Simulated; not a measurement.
# BrNC7H4, r2SCAN: a self-consistent calculation at fixed positions

Program: an electronic-structure code (development build), plane waves with its own PAW datasets. The cell is a slab in vacuum. It was generated, and needn't be a real material.

## Input

Lengths are in Å, energies in eV and positions fractional. Keys for the starting density, mixing and convergence are left out.

```yaml
crystal:
  lattice:
    - [6.450615, 0.0, 0.0]
    - [0.702736, 6.409476, 0.0]
    - [0.0, 0.0, 14.971044]
  atoms:
    - { symbol: Br, position: [0.112394, 0.109752, 0.251018] }
    - { symbol: "N", position: [0.761032, 0.776324, 0.195372] }
    - { symbol: C, position: [0.281138, 0.279153, 0.030063] }
    - { symbol: C, position: [0.484407, 0.203862, 0.048649] }
    - { symbol: C, position: [0.208248, 0.477372, 0.050154] }
    - { symbol: H, position: [0.549383, 0.046649, 0.032924] }
    - { symbol: H, position: [0.042752, 0.538998, 0.03211] }
    - { symbol: C, position: [0.619134, 0.320572, 0.096641] }
    - { symbol: C, position: [0.325401, 0.613438, 0.095649] }
    - { symbol: H, position: [0.762054, 0.267977, 0.109207] }
    - { symbol: H, position: [0.266342, 0.760808, 0.114092] }
    - { symbol: C, position: [0.534247, 0.534294, 0.118799] }
    - { symbol: C, position: [0.660808, 0.672635, 0.161182] }
kpoints:
  mp_grid: { grid: [3, 3, 1], shift: [0.0, 0.0, 0.0] }
magnetization:
  spin_polarized: false
scf:
  occupations: { method: cold, width: 0.0927 }
  lower_state_search: "off"
hamiltonian:
  pseudopotentials: { kind: paw }
  xc: r2scan
basis:
  ecutwfc: 500
```

## Result

- Free energy: -4996.2103 eV per cell, -384.3239 eV per atom (its zero depends on the PAW datasets)
- Energy extrapolated to zero smearing: -4996.2120 eV per cell
- Valence electrons: 44
- k-points at the start of the run: 5
- Spin: not polarised

Electrons near each atom are the smooth valence density's integral over a sphere (radii in Å: Br 1.40, N 1.02, C 1.06, H 0.66). The spheres may overlap, only waves up to 11 Å⁻¹ are summed, and the values aren't ionic charges.

| Atom | Electrons |
|---|---|
| Br 1 | 5.81 |
| N 2 | 5.39 |
| C 3 | 4.35 |
| C 4 | 4.68 |
| C 5 | 4.71 |
| H 6 | 0.88 |
| H 7 | 0.82 |
| C 8 | 4.65 |
| C 9 | 4.67 |
| H 10 | 1.04 |
| H 11 | 0.95 |
| C 12 | 4.66 |
| C 13 | 5.18 |

Long-wave Fourier components of the smooth valence density, as its integral over the cell times exp(-iG·r), in electrons:

| h k l | d, Å | Re | Im |
|---|---|---|---|
| 0 0 1 | 14.971 | 27.4 | -26.7 |
| 0 0 2 | 7.486 | 2.59 | -24.6 |
| 1 0 0 | 6.412 | -7.96 | -3.35 |
| 0 1 0 | 6.410 | -7.09 | -3.56 |
| 1 0 1 | 5.894 | -8.37 | -1.37 |
| 1 0 -1 | 5.894 | -11.2 | -6.14 |
| 0 1 1 | 5.892 | -7.94 | -2.33 |
| 0 1 -1 | 5.892 | -10.9 | -5.75 |
| 0 0 3 | 4.990 | -3.30 | -11.0 |
| 1 0 2 | 4.870 | -5.47 | 2.48 |
| 1 0 -2 | 4.870 | -9.59 | -16.7 |
| 0 1 2 | 4.869 | -5.93 | 1.66 |
| 0 1 -2 | 4.869 | -9.80 | -16.6 |
| 1 1 0 | 4.802 | -1.27 | 2.27 |

This state isn't known to be the ground state.
